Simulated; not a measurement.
# DyPd3Si, PBE +U: a self-consistent calculation at fixed positions

Program: an electronic-structure code (development build), plane waves with its own PAW datasets. The cell is a known structure type with other elements put in, at an estimated volume. It was generated, and needn't be a real material.

## Input

Lengths are in Å, energies in eV and positions fractional. Keys for the starting density, mixing and convergence are left out.

```yaml
crystal:
  lattice:
    - [4.32634639, 0.0, 0.0]
    - [0.0, 4.32634639, 0.0]
    - [0.0, 0.0, 4.32634639]
  atoms:
    - { symbol: Dy, position: [0.0, 0.0, 0.0], spin: 5.0 }
    - { symbol: Pd, position: [0.0, 0.5, 0.5], spin: 1.0 }
    - { symbol: Pd, position: [0.5, 0.0, 0.5], spin: 1.0 }
    - { symbol: Pd, position: [0.5, 0.5, 0.0], spin: 1.0 }
    - { symbol: Si, position: [0.5, 0.5, 0.5], spin: 0.0 }
kpoints:
  mp_grid: { grid: [4, 4, 4], shift: [0.5, 0.5, 0.5] }
magnetization:
  spin_polarized: true
scf:
  occupations: { method: fermi_dirac }
hamiltonian:
  pseudopotentials: { kind: paw }
  xc: pbe
  hubbard:
    projectors: all-electron-ortho-atomic
    sites:
      - { species: Dy, l: f, u_eff: 7.29 }
      - { species: Pd, l: d, u_eff: 1.45 }
basis:
  ecutwfc: 420
```

## Result

- Free energy: -32159.5104 eV per cell, -6431.9021 eV per atom (its zero depends on the PAW datasets)
- Energy extrapolated to zero smearing: -32159.4698 eV per cell
- Valence electrons: 78
- k-points at the start of the run: 32 (the crystal's symmetry wasn't imposed)
- Spin: collinear
- Total spin moment of the cell: about 5.1 μB

Electrons near each atom are the smooth valence density's integral over a sphere (radii in Å: Dy 1.40, Pd 1.40, Si 1.40). The spheres may overlap, only waves up to 11 Å⁻¹ are summed, and the values aren't ionic charges. The spin moments are the program's own, from other spheres that don't overlap.

| Atom | Electrons | Spin moment, μB |
|---|---|---|
| Dy 1 | 17.64 | 5.06 |
| Pd 2 | 17.76 | 0.00 |
| Pd 3 | 17.76 | 0.00 |
| Pd 4 | 17.76 | 0.00 |
| Si 5 | 5.40 | 0.00 |

Long-wave Fourier components of the smooth valence density, as its integral over the cell times exp(-iG·r), in electrons:

| h k l | d, Å | Re | Im |
|---|---|---|---|
| 0 0 1 | 4.326 | -1.33 | 0.00 |
| 0 1 0 | 4.326 | -1.32 | 0.00 |
| 1 0 0 | 4.326 | -1.32 | 0.00 |
| 0 1 1 | 3.059 | 1.87 | 0.00 |
| 0 1 -1 | 3.059 | 1.87 | 0.00 |
| 1 0 1 | 3.059 | 1.87 | 0.00 |
| 1 0 -1 | 3.059 | 1.87 | 0.00 |
| 1 1 0 | 3.059 | 1.89 | 0.00 |
| 1 -1 0 | 3.059 | 1.87 | 0.00 |
| 1 1 1 | 2.498 | 39.7 | 0.00 |
| 1 1 -1 | 2.498 | 39.7 | 0.00 |
| 1 -1 1 | 2.498 | 39.7 | 0.00 |
| 1 -1 -1 | 2.498 | 39.7 | 0.00 |
| 0 0 2 | 2.163 | 34.3 | 0.00 |

This state isn't known to be the ground state. An open f shell has many self-consistent states, and a run often ends in a higher one.
